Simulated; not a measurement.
# CuCrS2, r2SCAN0: a self-consistent calculation at fixed positions

Program: an electronic-structure code (development build), plane waves with its own PAW datasets. The cell is a crystal's, with a point defect. It was generated, and needn't be a real material.

## Input

Lengths are in Å, energies in eV and positions fractional. Keys for the starting density, mixing and convergence are left out.

```yaml
crystal:
  lattice:
    - [1.776139, 3.032013, -0.015751]
    - [-1.787607, 3.038634, 0.014075]
    - [-1.837509, 1.013338, 6.32096]
  atoms:
    - { symbol: Cu, position: [0.23145, 0.506875, 0.786107], spin: 1.0 }
    - { symbol: Cr, position: [0.844405, 0.290082, 0.585356], spin: 3.0 }
    - { symbol: S, position: [0.148476, 0.721933, 0.392491], spin: 0.0 }
    - { symbol: S, position: [0.007725, 0.999591, 0.992627], spin: 0.0 }
kpoints:
  mp_grid: { grid: [4, 4, 2], shift: [0, 0, 0] }
magnetization:
  spin_polarized: true
scf:
  occupations: { method: fermi_dirac }
hamiltonian:
  pseudopotentials: { kind: paw }
  xc: r2scan0
basis:
  ecutwfc: 500
```

## Result

The hybrid ran on the mesh above. Its free energy and density were then corrected to a 6×6×3 mesh, by adding the change that an r2SCAN run showed between the two meshes.

- Free energy: -11821.2952 eV per cell, -2955.3238 eV per atom (its zero depends on the PAW datasets)
- Valence electrons: 45
- k-points at the start of the run: 20
- Spin: collinear
- Total spin moment of the cell: about 2.9 μB

Electrons near each atom are the smooth valence density's integral over a sphere (radii in Å: Cu 1.40, Cr 1.40, S 1.32). The spheres may overlap, only waves up to 11 Å⁻¹ are summed, and the values aren't ionic charges. The spin moments are the program's own, from other spheres that don't overlap.

| Atom | Electrons | Spin moment, μB |
|---|---|---|
| Cu 1 | 18.90 | -0.01 |
| Cr 2 | 13.49 | 3.14 |
| S 3 | 5.43 | -0.24 |
| S 4 | 5.31 | -0.29 |

Long-wave Fourier components of the smooth valence density, as the integral over the cell of the density times exp(-iG·r), in electrons:

| h k l | d, Å | Re | Im |
|---|---|---|---|
| 0 0 1 | 6.306 | -5.63 | 20.8 |
| 0 0 2 | 3.153 | -5.25 | 1.10 |
| 0 1 1 | 3.045 | 7.40 | -9.12 |
| 1 0 0 | 3.021 | 11.1 | -8.95 |
| 1 1 0 | 2.997 | 9.46 | 9.30 |
| 1 0 -1 | 2.931 | -11.6 | -11.9 |
| 0 1 0 | 2.915 | -14.7 | -5.88 |
| 1 1 1 | 2.890 | -13.8 | 8.79 |
| 0 1 2 | 2.597 | 3.70 | -8.13 |
| 1 0 1 | 2.557 | 5.91 | -4.42 |
| 1 1 -1 | 2.555 | 4.91 | 5.94 |
| 1 0 -2 | 2.401 | -10.1 | 16.5 |
| 0 1 -1 | 2.371 | -3.61 | 18.8 |
| 1 1 2 | 2.367 | -6.68 | -18.0 |

This state isn't known to be the ground state. The atoms' spin moments are those before the correction to the finer mesh. A hybrid can settle in a wrong state on a partly filled d or f shell, so these values are doubtful.
